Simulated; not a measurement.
# La6Ge6Br4, PBE: a self-consistent calculation at fixed positions

Program: an electronic-structure code (development build), plane waves with its own PAW datasets. The cell is strained, with displaced atoms. It was generated, and needn't be a real material.

## Input

Lengths are in Å, energies in eV and positions fractional. Keys for the starting density, mixing and convergence are left out.

```yaml
crystal:
  lattice:
    - [0.127298, 4.280239, 0.039506]
    - [8.910416, -1.86615, 0.077629]
    - [1.348829, -0.053915, -10.680754]
  atoms:
    - { symbol: La, position: [0.657831, 0.350797, 0.869116] }
    - { symbol: La, position: [0.289787, 0.619382, 0.134841] }
    - { symbol: Ge, position: [0.08384, 0.182184, 0.716591] }
    - { symbol: Ge, position: [0.881634, 0.79714, 0.270754] }
    - { symbol: La, position: [0.533862, 0.928203, 0.842386] }
    - { symbol: La, position: [0.471473, 0.040598, 0.168092] }
    - { symbol: La, position: [0.348307, 0.764124, 0.458505] }
    - { symbol: La, position: [0.622555, 0.25085, 0.508112] }
    - { symbol: Ge, position: [0.958261, 0.968082, 0.61935] }
    - { symbol: Ge, position: [0.014534, 0.024473, 0.39312] }
    - { symbol: Br, position: [0.278135, 0.610767, 0.866819] }
    - { symbol: Br, position: [0.644147, 0.413798, 0.125956] }
    - { symbol: Ge, position: [0.050404, 0.132262, 0.952528] }
    - { symbol: Ge, position: [0.964358, 0.873482, 0.036203] }
    - { symbol: Br, position: [0.815346, 0.580408, 0.62098] }
    - { symbol: Br, position: [0.143884, 0.457223, 0.399638] }
kpoints:
  mp_grid: { grid: [4, 2, 2], shift: [0.5, 0.5, 0.0] }
magnetization:
  spin_polarized: false
scf:
  occupations: { method: fermi_dirac }
  lower_state_search: "off"
hamiltonian:
  pseudopotentials: { kind: paw }
  xc: pbe
basis:
  ecutwfc: 420
```

## Result

- Free energy: -74419.6501 eV per cell, -4651.2281 eV per atom (its zero depends on the PAW datasets)
- Energy extrapolated to zero smearing: -74419.5596 eV per cell
- Valence electrons: 178
- k-points at the start of the run: 8
- Spin: not polarised

Electrons near each atom are the smooth valence density's integral over a sphere (radii in Å: La 1.40, Ge 1.40, Br 1.40). The spheres may overlap, only waves up to 11 Å⁻¹ are summed, and the values aren't ionic charges.

| Atom | Electrons |
|---|---|
| La 1 | 8.28 |
| La 2 | 8.35 |
| Ge 3 | 13.20 |
| Ge 4 | 13.21 |
| La 5 | 8.33 |
| La 6 | 8.30 |
| La 7 | 8.28 |
| La 8 | 8.22 |
| Ge 9 | 13.14 |
| Ge 10 | 13.09 |
| Br 11 | 6.21 |
| Br 12 | 6.28 |
| Ge 13 | 13.26 |
| Ge 14 | 13.29 |
| Br 15 | 6.15 |
| Br 16 | 6.23 |

Long-wave Fourier components of the smooth valence density, as the integral over the cell of the density times exp(-iG·r), in electrons:

| h k l | d, Å | Re | Im |
|---|---|---|---|
| 0 0 1 | 10.694 | 4.20 | -0.15 |
| 0 1 0 | 8.903 | 38.3 | 3.69 |
| 0 1 1 | 7.266 | 23.5 | 3.13 |
| 0 1 -1 | 6.485 | -26.7 | -2.22 |
| 0 0 2 | 5.347 | 8.74 | 2.62 |
| 0 1 2 | 4.836 | 9.31 | -1.85 |
| 0 2 0 | 4.451 | 7.84 | -0.40 |
| 0 1 -2 | 4.367 | -1.05 | -3.88 |
| 0 2 1 | 4.288 | 8.54 | 0.07 |
| 1 0 0 | 4.215 | 38.0 | 1.15 |
| 1 -1 0 | 4.099 | 32.7 | 0.40 |
| 0 2 -1 | 3.951 | -11.9 | 2.49 |
| 1 0 1 | 3.935 | -4.95 | 0.54 |
| 1 0 -1 | 3.908 | -7.63 | -5.22 |

This state isn't known to be the ground state.
